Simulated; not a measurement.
# Co3Cr3N3, PBE: a self-consistent calculation at fixed positions

Program: an electronic-structure code (development build), plane waves with its own PAW datasets. The cell is a known structure type with other elements put in, at an estimated volume. It was generated, and needn't be a real material.

## Input

Lengths are in Å, energies in eV and positions fractional. Keys for the starting density, mixing and convergence are left out.

```yaml
crystal:
  lattice:
    - [5.474587, 0.0, 0.0]
    - [-2.737294, 4.741134, 0.0]
    - [0.0, 0.0, 3.278293]
  atoms:
    - { symbol: Co, position: [0.2515, 0.0, 0.0] }
    - { symbol: Co, position: [0.7485, 0.7485, 0.0] }
    - { symbol: Co, position: [0.0, 0.2515, 0.0] }
    - { symbol: Cr, position: [0.5729, 0.0, 0.5] }
    - { symbol: Cr, position: [0.4271, 0.4271, 0.5] }
    - { symbol: Cr, position: [0.0, 0.5729, 0.5] }
    - { symbol: "N", position: [0.0, 0.0, 0.5] }
    - { symbol: "N", position: [0.3333, 0.6667, 0.0] }
    - { symbol: "N", position: [0.6667, 0.3333, 0.0] }
kpoints:
  mp_grid: { grid: [4, 4, 6], shift: [0.0, 0.0, 0.5] }
magnetization:
  spin_polarized: false
scf:
  occupations: { method: fermi_dirac }
  lower_state_search: "off"
hamiltonian:
  pseudopotentials: { kind: paw }
  xc: pbe
basis:
  ecutwfc: 420
```

## Result

- Free energy: -26659.4538 eV per cell, -2962.1615 eV per atom (its zero depends on the PAW datasets)
- Energy extrapolated to zero smearing: -26659.2396 eV per cell
- Valence electrons: 108
- k-points at the start of the run: 21
- Spin: not polarised

Electrons near each atom are the smooth valence density's integral over a sphere (radii in Å: Co 1.39, Cr 1.40, N 1.02). The spheres may overlap, only waves up to 11 Å⁻¹ are summed, and the values aren't ionic charges.

| Atom | Electrons |
|---|---|
| Co 1 | 17.40 |
| Co 2 | 17.40 |
| Co 3 | 17.40 |
| Cr 4 | 13.62 |
| Cr 5 | 13.62 |
| Cr 6 | 13.62 |
| N 7 | 4.79 |
| N 8 | 4.79 |
| N 9 | 4.79 |

Long-wave Fourier components of the smooth valence density, as its integral over the cell times exp(-iG·r), in electrons:

| h k l | d, Å | Re | Im |
|---|---|---|---|
| 0 1 0 | 4.741 | 5.34 | 0.00 |
| 1 0 0 | 4.741 | 5.34 | 0.00 |
| 1 -1 0 | 4.741 | 5.34 | 0.00 |
| 0 0 1 | 3.278 | 13.2 | 0.00 |
| 1 1 0 | 2.737 | -13.6 | -9.56 |
| 1 -2 0 | 2.737 | -13.6 | -9.56 |
| 2 -1 0 | 2.737 | -13.6 | 9.56 |
| 0 1 1 | 2.696 | 12.6 | 0.00 |
| 0 1 -1 | 2.696 | 12.6 | 0.00 |
| 1 0 1 | 2.696 | 12.6 | 0.00 |
| 1 0 -1 | 2.696 | 12.6 | 0.00 |
| 1 -1 1 | 2.696 | 12.6 | 0.00 |
| 1 -1 -1 | 2.696 | 12.6 | 0.00 |
| 0 2 0 | 2.371 | 6.35 | 0.00 |

This state isn't known to be the ground state.
